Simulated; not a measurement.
# Co4N2Nd2Sn6, PBE: a self-consistent calculation at fixed positions

Program: an electronic-structure code (development build), plane waves with its own PAW datasets. The cell is a stack of two films. It was generated, and needn't be a real material.

## Input

Lengths are in Å, energies in eV and positions fractional. Keys for the starting density, mixing and convergence are left out.

```yaml
crystal:
  lattice:
    - [4.468634, -0.002408, 0.007105]
    - [0.002478, -4.59031, 0.00393]
    - [0.021085, -0.011335, 13.246392]
  atoms:
    - { symbol: Co, position: [0.992188, 0.142627, 0.163697] }
    - { symbol: Co, position: [0.439573, 0.967625, 0.063519] }
    - { symbol: Co, position: [0.477099, 0.577289, 0.13912] }
    - { symbol: Co, position: [0.978054, 0.633116, 0.056262] }
    - { symbol: "N", position: [0.752451, 0.856911, 0.151037] }
    - { symbol: "N", position: [0.23215, 0.326916, 0.054615] }
    - { symbol: Nd, position: [0.939239, 0.810375, 0.331105] }
    - { symbol: Nd, position: [0.976356, 0.808958, 0.70698] }
    - { symbol: Sn, position: [0.991504, 0.303394, 0.534341] }
    - { symbol: Sn, position: [0.011741, 0.307616, 0.875087] }
    - { symbol: Sn, position: [0.437515, 0.277098, 0.347896] }
    - { symbol: Sn, position: [0.441583, 0.281962, 0.701916] }
    - { symbol: Sn, position: [0.507312, 0.744143, 0.50918] }
    - { symbol: Sn, position: [0.540776, 0.708932, 0.892175] }
kpoints:
  mp_grid: { grid: [4, 4, 2], shift: [0.0, 0.5, 0.5] }
magnetization:
  spin_polarized: false
scf:
  occupations: { method: fermi_dirac, width: 0.035 }
  lower_state_search: "off"
hamiltonian:
  pseudopotentials: { kind: paw }
  xc: pbe
basis:
  ecutwfc: 420
```

## Result

- Free energy: -72076.2940 eV per cell, -5148.3067 eV per atom (its zero depends on the PAW datasets)
- Energy extrapolated to zero smearing: -72076.1920 eV per cell
- Valence electrons: 190
- k-points at the start of the run: 16
- Spin: not polarised

Electrons near each atom are the smooth valence density's integral over a sphere (radii in Å: Co 1.39, N 1.02, Nd 1.40, Sn 1.40). The spheres may overlap, only waves up to 11 Å⁻¹ are summed, and the values aren't ionic charges.

| Atom | Electrons |
|---|---|
| Co 1 | 17.30 |
| Co 2 | 17.41 |
| Co 3 | 17.45 |
| Co 4 | 17.26 |
| N 5 | 5.19 |
| N 6 | 4.92 |
| Nd 7 | 11.63 |
| Nd 8 | 11.66 |
| Sn 9 | 12.29 |
| Sn 10 | 12.29 |
| Sn 11 | 12.29 |
| Sn 12 | 12.34 |
| Sn 13 | 12.28 |
| Sn 14 | 12.28 |

Long-wave Fourier components of the smooth valence density, as its integral over the cell times exp(-iG·r), in electrons:

| h k l | d, Å | Re | Im |
|---|---|---|---|
| 0 0 1 | 13.246 | 29.3 | -20.2 |
| 0 0 2 | 6.623 | 10.6 | -32.3 |
| 0 1 0 | 4.590 | -5.83 | 6.80 |
| 1 0 0 | 4.469 | 0.46 | -4.69 |
| 0 0 3 | 4.415 | -12.7 | -29.6 |
| 0 1 1 | 4.340 | 2.55 | 5.53 |
| 0 1 -1 | 4.335 | -6.15 | 19.3 |
| 1 0 1 | 4.238 | 1.62 | -2.43 |
| 1 0 -1 | 4.230 | 0.98 | -4.86 |
| 0 1 2 | 3.776 | -3.08 | 9.48 |
| 0 1 -2 | 3.770 | -12.0 | 17.9 |
| 1 0 2 | 3.710 | -10.2 | -5.56 |
| 1 0 -2 | 3.699 | -1.22 | -1.36 |
| 0 0 4 | 3.312 | -26.2 | -14.4 |

This state isn't known to be the ground state.
